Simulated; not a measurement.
# Co2Na2F2, r2SCANh: a self-consistent calculation at fixed positions

Program: an electronic-structure code (development build), plane waves with its own PAW datasets. The cell is a known structure type with other elements put in, at an estimated volume. It was generated, and needn't be a real material.

## Input

Lengths are in Å, energies in eV and positions fractional. Keys for the starting density, mixing and convergence are left out.

```yaml
crystal:
  lattice:
    - [1.5457549, 2.67732311, 0.0]
    - [-1.5457549, 2.67732311, 0.0]
    - [0.0, 0.0, 10.11001663]
  atoms:
    - { symbol: Co, position: [0.0, 0.0, 4.0e-05], spin: 3.0 }
    - { symbol: Co, position: [0.0, 0.0, 0.50004], spin: 3.0 }
    - { symbol: Na, position: [0.3333, 0.3334, 0.2466] }
    - { symbol: Na, position: [0.6666, 0.6667, 0.7466] }
    - { symbol: F, position: [0.6667, 0.6666, 0.098] }
    - { symbol: F, position: [0.3334, 0.3333, 0.598] }
kpoints:
  mp_grid: { grid: [4, 4, 1], shift: [0, 0, 0] }
magnetization:
  spin_polarized: true
scf:
  occupations: { method: fermi_dirac }
hamiltonian:
  pseudopotentials: { kind: paw }
  xc: r2scanh
basis:
  ecutwfc: 500
```

## Result

The hybrid ran on the mesh above. Its free energy and density were then corrected to a 7×7×2 mesh, by adding the change that an r2SCAN run showed between the two meshes.

- Free energy: -14856.5905 eV per cell, -2476.0984 eV per atom (its zero depends on the PAW datasets)
- Valence electrons: 66
- k-points at the start of the run: 7
- Spin: collinear
- Total spin moment of the cell: about 3.7 μB

Electrons near each atom are the smooth valence density's integral over a sphere (radii in Å: Co 1.39, Na 1.40, F 0.96). The spheres may overlap, only waves up to 11 Å⁻¹ are summed, and the values aren't ionic charges. The spin moments are the program's own, from other spheres that don't overlap.

| Atom | Electrons | Spin moment, μB |
|---|---|---|
| Co 1 | 16.44 | 1.80 |
| Co 2 | 16.44 | 1.80 |
| Na 3 | 8.42 | -0.01 |
| Na 4 | 8.42 | -0.01 |
| F 5 | 6.82 | 0.03 |
| F 6 | 6.82 | 0.03 |

Long-wave Fourier components of the smooth valence density, as its integral over the cell times exp(-iG·r), in electrons:

| h k l | d, Å | Re | Im |
|---|---|---|---|
| 0 0 2 | 5.055 | 18.9 | -12.5 |
| 0 1 0 | 2.677 | 12.3 | 0.00 |
| 1 0 0 | 2.677 | 12.3 | 0.00 |
| 1 1 0 | 2.677 | 12.3 | 0.00 |
| 0 1 1 | 2.588 | -5.78 | 6.85 |
| 0 1 -1 | 2.588 | 5.77 | 6.84 |
| 1 0 1 | 2.588 | -5.77 | 6.84 |
| 1 0 -1 | 2.588 | 5.78 | 6.85 |
| 1 1 1 | 2.588 | 5.78 | -6.84 |
| 1 1 -1 | 2.588 | -5.78 | -6.84 |
| 0 0 4 | 2.527 | 27.2 | -5.05 |
| 0 1 2 | 2.366 | 26.4 | 4.71 |
| 0 1 -2 | 2.366 | 26.5 | -4.71 |
| 1 0 2 | 2.366 | 26.5 | 4.71 |

This state isn't known to be the ground state. A hybrid can settle in a wrong state on a partly filled d or f shell, so these values are doubtful.
